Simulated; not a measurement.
# Sb2EuMn2, PBE: a self-consistent calculation at fixed positions

Program: an electronic-structure code (development build), plane waves with its own PAW datasets. The cell is a crystal's, with a point defect. It was generated, and needn't be a real material.

## Input

Lengths are in Å, energies in eV and positions fractional. Keys for the starting density, mixing and convergence are left out.

```yaml
crystal:
  lattice:
    - [4.602305, 0.023413, -0.005387]
    - [-2.280876, 4.001432, -0.017179]
    - [-0.009029, -0.038462, 7.773796]
  atoms:
    - { symbol: Sb, position: [0.416725, 0.770946, 0.270256] }
    - { symbol: Sb, position: [0.674284, 0.361546, 0.714281] }
    - { symbol: Eu, position: [0.302979, 0.621637, 0.641654] }
    - { symbol: Mn, position: [0.643327, 0.305618, 0.367697] }
    - { symbol: Mn, position: [0.033334, 0.047471, 0.99676] }
kpoints:
  mp_grid: { grid: [5, 5, 3], shift: [0.5, 0.5, 0.0] }
magnetization:
  spin_polarized: false
scf:
  occupations: { method: fermi_dirac }
  lower_state_search: "off"
hamiltonian:
  pseudopotentials: { kind: paw }
  xc: pbe
basis:
  ecutwfc: 420
```

## Result

- Free energy: -29519.3288 eV per cell, -5903.8658 eV per atom (its zero depends on the PAW datasets)
- Energy extrapolated to zero smearing: -29518.7082 eV per cell
- Valence electrons: 77
- k-points at the start of the run: 38
- Spin: not polarised

Electrons near each atom are the smooth valence density's integral over a sphere (radii in Å: Sb 1.40, Eu 1.40, Mn 1.40). The spheres may overlap, only waves up to 11 Å⁻¹ are summed, and the values aren't ionic charges.

| Atom | Electrons |
|---|---|
| Sb 1 | 13.21 |
| Sb 2 | 13.42 |
| Eu 3 | 15.04 |
| Mn 4 | 14.37 |
| Mn 5 | 13.68 |

Long-wave Fourier components of the smooth valence density, as its integral over the cell times exp(-iG·r), in electrons:

| h k l | d, Å | Re | Im |
|---|---|---|---|
| 0 0 1 | 7.774 | -9.88 | 1.56 |
| 0 1 0 | 4.013 | -6.89 | -4.19 |
| 1 0 0 | 4.010 | -14.1 | -0.06 |
| 1 -1 0 | 3.975 | -10.1 | 0.18 |
| 0 0 2 | 3.887 | -11.6 | -1.09 |
| 0 1 -1 | 3.580 | 16.1 | 10.4 |
| 1 0 -1 | 3.574 | 19.4 | -10.1 |
| 1 0 1 | 3.554 | 21.2 | 3.68 |
| 0 1 1 | 3.551 | 23.4 | -11.3 |
| 1 -1 1 | 3.543 | 21.9 | 5.72 |
| 1 -1 -1 | 3.535 | 17.7 | -1.09 |
| 0 1 -2 | 2.806 | 4.21 | -11.7 |
| 1 0 -2 | 2.800 | 32.8 | -0.59 |
| 1 -1 2 | 2.783 | 30.0 | -0.49 |

This state isn't known to be the ground state.
